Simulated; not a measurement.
# Pr4Pd4Ge4, BLYP: a self-consistent calculation at fixed positions

Program: an electronic-structure code (development build), plane waves with its own PAW datasets. The cell is a slab in vacuum. It was generated, and needn't be a real material.

## Input

Lengths are in Å, energies in eV and positions fractional. Keys for the starting density, mixing and convergence are left out.

```yaml
crystal:
  lattice:
    - [7.295613, 0.0, 0.0]
    - [-0.12126, 7.907572, 0.0]
    - [0.0, 0.0, 19.39555084]
  atoms:
    - { symbol: Pr, position: [0.98985, 0.297076, 0.55563558] }
    - { symbol: Pr, position: [0.492791, 0.794819, 0.44369866] }
    - { symbol: Pr, position: [0.492761, 0.200512, 0.55493385] }
    - { symbol: Pr, position: [0.999457, 0.693924, 0.44346817] }
    - { symbol: Pd, position: [0.187862, 0.921498, 0.55846232] }
    - { symbol: Pd, position: [0.308067, 0.40275, 0.44101946] }
    - { symbol: Pd, position: [0.705087, 0.590147, 0.56175516] }
    - { symbol: Pd, position: [0.805368, 0.085198, 0.4407853] }
    - { symbol: Ge, position: [0.299104, 0.579211, 0.55792575] }
    - { symbol: Ge, position: [0.196216, 0.095476, 0.43952571] }
    - { symbol: Ge, position: [0.80509, 0.913075, 0.55425634] }
    - { symbol: Ge, position: [0.699602, 0.413878, 0.43824484] }
kpoints:
  mp_grid: { grid: [3, 3, 1], shift: [0.5, 0.0, 0.0] }
magnetization:
  spin_polarized: false
scf:
  occupations: { method: fermi_dirac }
  lower_state_search: "off"
hamiltonian:
  pseudopotentials: { kind: paw }
  xc: blyp
efield:
  axis: 3
  dipole_correction: true
  amplitude: 0.001
basis:
  ecutwfc: 420
```

## Result

- Free energy: -72989.3751 eV per cell, -6082.4479 eV per atom (its zero depends on the PAW datasets)
- Energy extrapolated to zero smearing: -72988.3524 eV per cell
- Valence electrons: 180
- k-points at the start of the run: 5
- Spin: not polarised

Electrons near each atom are the smooth valence density's integral over a sphere (radii in Å: Pr 1.40, Pd 1.40, Ge 1.40). The spheres may overlap, only waves up to 11 Å⁻¹ are summed, and the values aren't ionic charges.

| Atom | Electrons |
|---|---|
| Pr 1 | 10.41 |
| Pr 2 | 10.40 |
| Pr 3 | 10.41 |
| Pr 4 | 10.41 |
| Pd 5 | 17.17 |
| Pd 6 | 17.24 |
| Pd 7 | 17.17 |
| Pd 8 | 17.21 |
| Ge 9 | 12.78 |
| Ge 10 | 12.83 |
| Ge 11 | 12.85 |
| Ge 12 | 12.78 |

Long-wave Fourier components of the smooth valence density, as the integral over the cell of the density times exp(-iG·r), in electrons:

| h k l | d, Å | Re | Im |
|---|---|---|---|
| 0 0 1 | 19.396 | -166 | -0.77 |
| 0 0 2 | 9.698 | 126 | 1.19 |
| 0 1 0 | 7.908 | -0.03 | -2.43 |
| 0 1 1 | 7.322 | -8.84 | 2.04 |
| 0 1 -1 | 7.322 | 8.43 | 2.33 |
| 1 0 0 | 7.295 | 2.17 | 0.37 |
| 1 0 1 | 6.828 | -2.29 | 0.36 |
| 1 0 -1 | 6.828 | -1.83 | -0.90 |
| 0 0 3 | 6.465 | -72.2 | -1.04 |
| 0 1 2 | 6.128 | 16.7 | -1.35 |
| 0 1 -2 | 6.128 | -15.1 | -1.65 |
| 1 0 2 | 5.830 | 2.16 | -1.15 |
| 1 0 -2 | 5.830 | 1.34 | 1.19 |
| 1 -1 0 | 5.403 | 22.5 | -1.45 |

This state isn't known to be the ground state. Spin polarisation was switched off, and a magnetic state may lie much lower.
